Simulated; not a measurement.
# Pb2Sc2Br2O2, r2SCAN: a self-consistent calculation at fixed positions

Program: an electronic-structure code (development build), plane waves with its own PAW datasets. The cell is a known structure type with other elements put in, at an estimated volume. It was generated, and needn't be a real material.

## Input

Lengths are in Å, energies in eV and positions fractional. Keys for the starting density, mixing and convergence are left out.

```yaml
crystal:
  lattice:
    - [4.024897, 0.0, 0.0]
    - [0.0, 4.024897, 0.0]
    - [0.0, 0.0, 11.192066]
  atoms:
    - { symbol: Pb, position: [0.25, 0.25, 0.8912] }
    - { symbol: Pb, position: [0.75, 0.75, 0.1088] }
    - { symbol: Sc, position: [0.25, 0.25, 0.3447] }
    - { symbol: Sc, position: [0.75, 0.75, 0.6553] }
    - { symbol: Br, position: [0.25, 0.25, 0.596] }
    - { symbol: Br, position: [0.75, 0.75, 0.404] }
    - { symbol: O, position: [0.75, 0.25, 0.0] }
    - { symbol: O, position: [0.25, 0.75, 0.0] }
kpoints:
  mp_grid: { grid: [5, 5, 2], shift: [0.5, 0.5, 0.5] }
magnetization:
  spin_polarized: false
scf:
  occupations: { method: fermi_dirac }
  lower_state_search: "off"
hamiltonian:
  pseudopotentials: { kind: paw }
  xc: r2scan
basis:
  ecutwfc: 500
```

## Result

- Free energy: -34847.0331 eV per cell, -4355.8791 eV per atom (its zero depends on the PAW datasets)
- Energy extrapolated to zero smearing: -34846.9374 eV per cell
- Valence electrons: 76
- k-points at the start of the run: 6
- Spin: not polarised

Electrons near each atom are the smooth valence density's integral over a sphere (radii in Å: Pb 1.40, Sc 1.40, Br 1.40, O 0.95). The spheres may overlap, only waves up to 11 Å⁻¹ are summed, and the values aren't ionic charges.

| Atom | Electrons |
|---|---|
| Pb 1 | 11.93 |
| Pb 2 | 11.93 |
| Sc 3 | 9.37 |
| Sc 4 | 9.37 |
| Br 5 | 6.20 |
| Br 6 | 6.20 |
| O 7 | 5.63 |
| O 8 | 5.63 |

Long-wave Fourier components of the smooth valence density, as its integral over the cell times exp(-iG·r), in electrons:

| h k l | d, Å | Re | Im |
|---|---|---|---|
| 0 0 1 | 11.192 | 9.96 | 0.00 |
| 0 0 2 | 5.596 | 12.9 | 0.00 |
| 0 1 1 | 3.787 | 3.95 | 0.00 |
| 0 1 -1 | 3.787 | -3.95 | 0.00 |
| 1 0 1 | 3.787 | 3.95 | 0.00 |
| 1 0 -1 | 3.787 | -3.95 | 0.00 |
| 0 0 3 | 3.731 | 17.8 | 0.00 |
| 0 1 2 | 3.268 | 22.4 | 0.00 |
| 0 1 -2 | 3.268 | -22.4 | 0.00 |
| 1 0 2 | 3.268 | 22.4 | 0.00 |
| 1 0 -2 | 3.268 | -22.4 | 0.00 |
| 1 1 0 | 2.846 | -22.5 | 0.00 |
| 1 -1 0 | 2.846 | 22.5 | 0.00 |
| 0 0 4 | 2.798 | -16.5 | 0.00 |

This state isn't known to be the ground state.
